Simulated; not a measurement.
# Ba2Ti2O6, r2SCAN +U: a self-consistent calculation at fixed positions

Program: an electronic-structure code (development build), plane waves with its own PAW datasets. The cell matches entry 9014756 of the Crystallography Open Database, at 1.028 times its volume per atom.

## Input

Lengths are in Å, energies in eV and positions fractional. Keys for the starting density, mixing and convergence are left out.

```yaml
crystal:
  lattice:
    - [4.05192271, 4.04147608, 0.0]
    - [4.03104962, -4.04147608, 0.0]
    - [0.01043654, 0.01041636, 4.04145589]
  atoms:
    - { symbol: Ba, position: [0.0, 0.0, 0.0] }
    - { symbol: Ba, position: [0.5, 0.5, 0.0] }
    - { symbol: Ti, position: [0.486, 0.0, 0.486] }
    - { symbol: Ti, position: [0.986, 0.5, 0.486] }
    - { symbol: O, position: [0.0084, 0.5, 0.0185] }
    - { symbol: O, position: [0.5084, 0.0, 0.0185] }
    - { symbol: O, position: [0.26345, 0.75505, 0.5084] }
    - { symbol: O, position: [0.76345, 0.25505, 0.5084] }
    - { symbol: O, position: [0.26345, 0.24495, 0.5084] }
    - { symbol: O, position: [0.76345, 0.74495, 0.5084] }
kpoints:
  mp_grid: { grid: [3, 3, 5], shift: [0.5, 0.5, 0.5] }
magnetization:
  spin_polarized: true
scf:
  occupations: { method: cold, width: 0.0425 }
hamiltonian:
  pseudopotentials: { kind: paw }
  xc: r2scan
  hubbard:
    projectors: all-electron-ortho-atomic
    sites: [{ species: Ti, l: d, u_eff: 2.89 }]
basis:
  ecutwfc: 500
```

## Result

- Free energy: -20362.6966 eV per cell, -2036.2697 eV per atom (its zero depends on the PAW datasets)
- Energy extrapolated to zero smearing: -20362.6966 eV per cell
- Valence electrons: 80
- k-points at the start of the run: 16
- Spin: collinear, with every site's spin moment under 0.01 μB

Electrons near each atom are the smooth valence density's integral over a sphere (radii in Å: Ba 1.40, Ti 1.40, O 0.95). The spheres may overlap, only waves up to 11 Å⁻¹ are summed, and the values aren't ionic charges.

| Atom | Electrons |
|---|---|
| Ba 1 | 7.42 |
| Ba 2 | 7.42 |
| Ti 3 | 11.66 |
| Ti 4 | 11.66 |
| O 5 | 5.75 |
| O 6 | 5.75 |
| O 7 | 5.75 |
| O 8 | 5.75 |
| O 9 | 5.75 |
| O 10 | 5.75 |

Long-wave Fourier components of the smooth valence density, as its integral over the cell times exp(-iG·r), in electrons:

| h k l | d, Å | Re | Im |
|---|---|---|---|
| 1 1 0 | 4.042 | -17.0 | -1.67 |
| 1 -1 0 | 4.042 | -17.0 | -1.67 |
| 0 0 1 | 4.042 | -17.0 | -1.67 |
| 2 0 0 | 2.861 | 11.0 | 4.54 |
| 1 1 1 | 2.861 | 11.0 | 4.54 |
| 1 -1 1 | 2.861 | 11.0 | 4.54 |
| 0 2 0 | 2.854 | 11.0 | 0.00 |
| 1 1 -1 | 2.854 | 11.0 | 0.00 |
| 1 -1 -1 | 2.854 | 11.0 | 0.00 |
| 2 0 1 | 2.339 | 14.4 | -8.00 |
| 0 2 1 | 2.331 | 14.5 | -2.68 |
| 0 2 -1 | 2.331 | 14.5 | 2.68 |
| 2 0 -1 | 2.331 | 14.5 | -2.68 |
| 2 2 0 | 2.021 | 29.8 | -1.11 |

This state isn't known to be the ground state.
